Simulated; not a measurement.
# Pb4O4H2I2, PBE: a self-consistent calculation at fixed positions

Program: an electronic-structure code (development build), plane waves with its own PAW datasets. The cell is strained, with displaced atoms. It was generated, and needn't be a real material.

## Input

Lengths are in Å, energies in eV and positions fractional. Keys for the starting density, mixing and convergence are left out.

```yaml
crystal:
  lattice:
    - [0.01956, 4.019028, 0.005805]
    - [6.720563, -1.976788, 0.015632]
    - [3.292386, 0.00342, -8.832009]
  atoms:
    - { symbol: Pb, position: [0.657489, 0.302766, 0.460596] }
    - { symbol: Pb, position: [0.337445, 0.699063, 0.539172] }
    - { symbol: Pb, position: [0.651477, 0.330649, 0.857382] }
    - { symbol: Pb, position: [0.330599, 0.675883, 0.13906] }
    - { symbol: O, position: [0.740883, 0.491745, 0.617326] }
    - { symbol: O, position: [0.240711, 0.507689, 0.377911] }
    - { symbol: O, position: [0.736461, 0.466573, 0.177581] }
    - { symbol: O, position: [0.259725, 0.520625, 0.826155] }
    - { symbol: H, position: [0.686207, 0.383674, 0.116301] }
    - { symbol: H, position: [0.308347, 0.617839, 0.889811] }
    - { symbol: I, position: [0.494579, 0.985255, 0.770331] }
    - { symbol: I, position: [0.509353, 0.015968, 0.235757] }
kpoints:
  mp_grid: { grid: [5, 3, 2], shift: [0.5, 0.0, 0.5] }
magnetization:
  spin_polarized: false
scf:
  occupations: { method: fermi_dirac }
  lower_state_search: "off"
hamiltonian:
  pseudopotentials: { kind: paw }
  xc: pbe
basis:
  ecutwfc: 420
```

## Result

- Free energy: -64950.5599 eV per cell, -5412.5467 eV per atom (its zero depends on the PAW datasets)
- Energy extrapolated to zero smearing: -64950.5596 eV per cell
- Valence electrons: 116
- k-points at the start of the run: 15
- Spin: not polarised

Electrons near each atom are the smooth valence density's integral over a sphere (radii in Å: Pb 1.40, O 0.95, H 0.66, I 1.40). The spheres may overlap, only waves up to 11 Å⁻¹ are summed, and the values aren't ionic charges.

| Atom | Electrons |
|---|---|
| Pb 1 | 12.00 |
| Pb 2 | 11.98 |
| Pb 3 | 12.14 |
| Pb 4 | 12.11 |
| O 5 | 5.67 |
| O 6 | 5.66 |
| O 7 | 5.87 |
| O 8 | 5.79 |
| H 9 | 1.17 |
| H 10 | 0.93 |
| I 11 | 15.26 |
| I 12 | 15.26 |

Long-wave Fourier components of the smooth valence density, as its integral over the cell times exp(-iG·r), in electrons:

| h k l | d, Å | Re | Im |
|---|---|---|---|
| 0 0 1 | 8.841 | -7.03 | -0.12 |
| 0 1 0 | 6.313 | -12.7 | -0.33 |
| 0 1 1 | 6.267 | 11.5 | -0.11 |
| 0 1 -1 | 4.458 | 0.67 | 0.35 |
| 0 0 2 | 4.420 | -17.2 | 1.09 |
| 0 1 2 | 4.410 | -0.83 | 1.20 |
| 1 0 0 | 3.841 | -45.4 | -0.43 |
| 1 -1 0 | 3.818 | -47.0 | -0.76 |
| 1 0 1 | 3.663 | -4.05 | -1.40 |
| 1 -1 -1 | 3.651 | -2.29 | -1.23 |
| 1 0 -1 | 3.397 | 3.80 | 0.35 |
| 1 -1 1 | 3.376 | 6.34 | 1.61 |
| 0 2 1 | 3.365 | -2.91 | 0.69 |
| 0 2 0 | 3.156 | 17.4 | 1.09 |

This state isn't known to be the ground state.
